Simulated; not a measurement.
# CaIn2, a composed functional: a self-consistent calculation at fixed positions

Program: an electronic-structure code (development build), plane waves with its own PAW datasets. The cell is a known structure type with other elements put in, at an estimated volume. It was generated, and needn't be a real material.

## Input

Lengths are in Å, energies in eV and positions fractional. Keys for the starting density, mixing and convergence are left out.

```yaml
crystal:
  lattice:
    - [2.157534, 3.736959, 0.0]
    - [-2.157534, 3.736959, 0.0]
    - [0.0, 0.0, 4.920282]
  atoms:
    - { symbol: Ca, position: [0.0, 0.0, 0.0] }
    - { symbol: In, position: [0.3333, 0.3334, 0.5] }
    - { symbol: In, position: [0.6666, 0.6667, 0.5] }
kpoints:
  mp_grid: { grid: [3, 3, 2], shift: [0, 0, 0] }
magnetization:
  spin_polarized: false
scf:
  occupations: { method: gaussian, width: 0.2084 }
hamiltonian:
  pseudopotentials: { kind: paw }
  xc:
    exchange: pbe
    correlation: pbe
    exx: { coeff: 0.447, omega: 0.136 }
basis:
  ecutwfc: 420
```

## Result

The hybrid ran on the mesh above. Its free energy and density were then corrected to a 5×5×4 mesh, by adding the change that a PBE run showed between the two meshes.

- Free energy: -13028.1254 eV per cell, -4342.7085 eV per atom (its zero depends on the PAW datasets)
- Valence electrons: 36
- k-points at the start of the run: 8
- Spin: not polarised

Electrons near each atom are the smooth valence density's integral over a sphere (radii in Å: Ca 1.40, In 1.40). The spheres may overlap, only waves up to 11 Å⁻¹ are summed, and the values aren't ionic charges.

| Atom | Electrons |
|---|---|
| Ca 1 | 8.29 |
| In 2 | 11.88 |
| In 3 | 11.88 |

Long-wave Fourier components of the smooth valence density, as the integral over the cell of the density times exp(-iG·r), in electrons:

| h k l | d, Å | Re | Im |
|---|---|---|---|
| 0 0 1 | 4.920 | -13.2 | 0.00 |
| 1 1 0 | 3.737 | -2.53 | 0.00 |
| 0 1 0 | 3.737 | -2.49 | 0.00 |
| 1 0 0 | 3.737 | -2.49 | 0.00 |
| 1 1 1 | 2.976 | 13.0 | 0.00 |
| 1 1 -1 | 2.976 | 13.0 | 0.00 |
| 0 1 1 | 2.976 | 13.0 | 0.00 |
| 0 1 -1 | 2.976 | 13.0 | 0.00 |
| 1 0 1 | 2.976 | 13.0 | 0.00 |
| 1 0 -1 | 2.976 | 13.0 | 0.00 |
| 0 0 2 | 2.460 | 16.9 | 0.00 |
| 1 2 0 | 2.158 | 14.4 | 0.00 |
| 2 1 0 | 2.158 | 14.4 | 0.00 |
| 1 -1 0 | 2.158 | 14.4 | 0.01 |

This state isn't known to be the ground state.
